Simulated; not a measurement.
# Sr3As3Na3, PBE: a self-consistent calculation at fixed positions

Program: an electronic-structure code (development build), plane waves with its own PAW datasets. The cell matches entry 8104016 of the Crystallography Open Database, at 0.981 times its volume per atom.

## Input

Lengths are in Å, energies in eV and positions fractional. Keys for the starting density, mixing and convergence are left out.

```yaml
crystal:
  lattice:
    - [3.889965, 6.737614, 0.0]
    - [-3.889965, 6.737614, 0.0]
    - [0.0, 0.0, 4.556262]
  atoms:
    - { symbol: Sr, position: [0.58365, 0.41635, 0.5] }
    - { symbol: Sr, position: [0.41635, 0.0, 0.5] }
    - { symbol: Sr, position: [0.0, 0.58365, 0.5] }
    - { symbol: As, position: [0.0, 0.0, 0.5] }
    - { symbol: As, position: [0.33333, 0.33334, 0.0] }
    - { symbol: As, position: [0.66667, 0.66666, 0.0] }
    - { symbol: Na, position: [0.24098, 0.75902, 0.0] }
    - { symbol: Na, position: [0.75902, 0.0, 0.0] }
    - { symbol: Na, position: [0.0, 0.24098, 0.0] }
kpoints:
  mp_grid: { grid: [3, 3, 4], shift: [0.0, 0.0, 0.0] }
magnetization:
  spin_polarized: false
scf:
  occupations: { method: fermi_dirac, width: 0.02 }
  lower_state_search: "off"
hamiltonian:
  pseudopotentials: { kind: paw }
  xc: pbe
basis:
  ecutwfc: 420
```

## Result

- Free energy: -29668.1634 eV per cell, -3296.4626 eV per atom (its zero depends on the PAW datasets)
- Energy extrapolated to zero smearing: -29668.1634 eV per cell
- Valence electrons: 102
- k-points at the start of the run: 9
- Spin: not polarised

Electrons near each atom are the smooth valence density's integral over a sphere (radii in Å: Sr 1.40, As 1.40, Na 1.40). The spheres may overlap, only waves up to 11 Å⁻¹ are summed, and the values aren't ionic charges.

| Atom | Electrons |
|---|---|
| Sr 1 | 8.03 |
| Sr 2 | 8.03 |
| Sr 3 | 8.03 |
| As 4 | 14.06 |
| As 5 | 14.07 |
| As 6 | 14.07 |
| Na 7 | 8.38 |
| Na 8 | 8.38 |
| Na 9 | 8.38 |

Long-wave Fourier components of the smooth valence density, as its integral over the cell times exp(-iG·r), in electrons:

| h k l | d, Å | Re | Im |
|---|---|---|---|
| 1 0 0 | 6.738 | 3.21 | 0.00 |
| 0 1 0 | 6.738 | 3.21 | 0.00 |
| 1 1 0 | 6.738 | 3.21 | 0.00 |
| 0 0 1 | 4.556 | 15.4 | 0.00 |
| 1 -1 0 | 3.890 | 21.7 | 2.53 |
| 2 1 0 | 3.890 | 21.7 | -2.53 |
| 1 2 0 | 3.890 | 21.7 | 2.53 |
| 0 1 1 | 3.774 | -11.0 | 0.00 |
| 0 1 -1 | 3.774 | -11.0 | 0.00 |
| 1 0 1 | 3.774 | -11.0 | 0.00 |
| 1 0 -1 | 3.774 | -11.0 | 0.00 |
| 1 1 1 | 3.774 | -11.0 | 0.00 |
| 1 1 -1 | 3.774 | -11.0 | 0.00 |
| 2 0 0 | 3.369 | 3.60 | 0.00 |

This state isn't known to be the ground state.
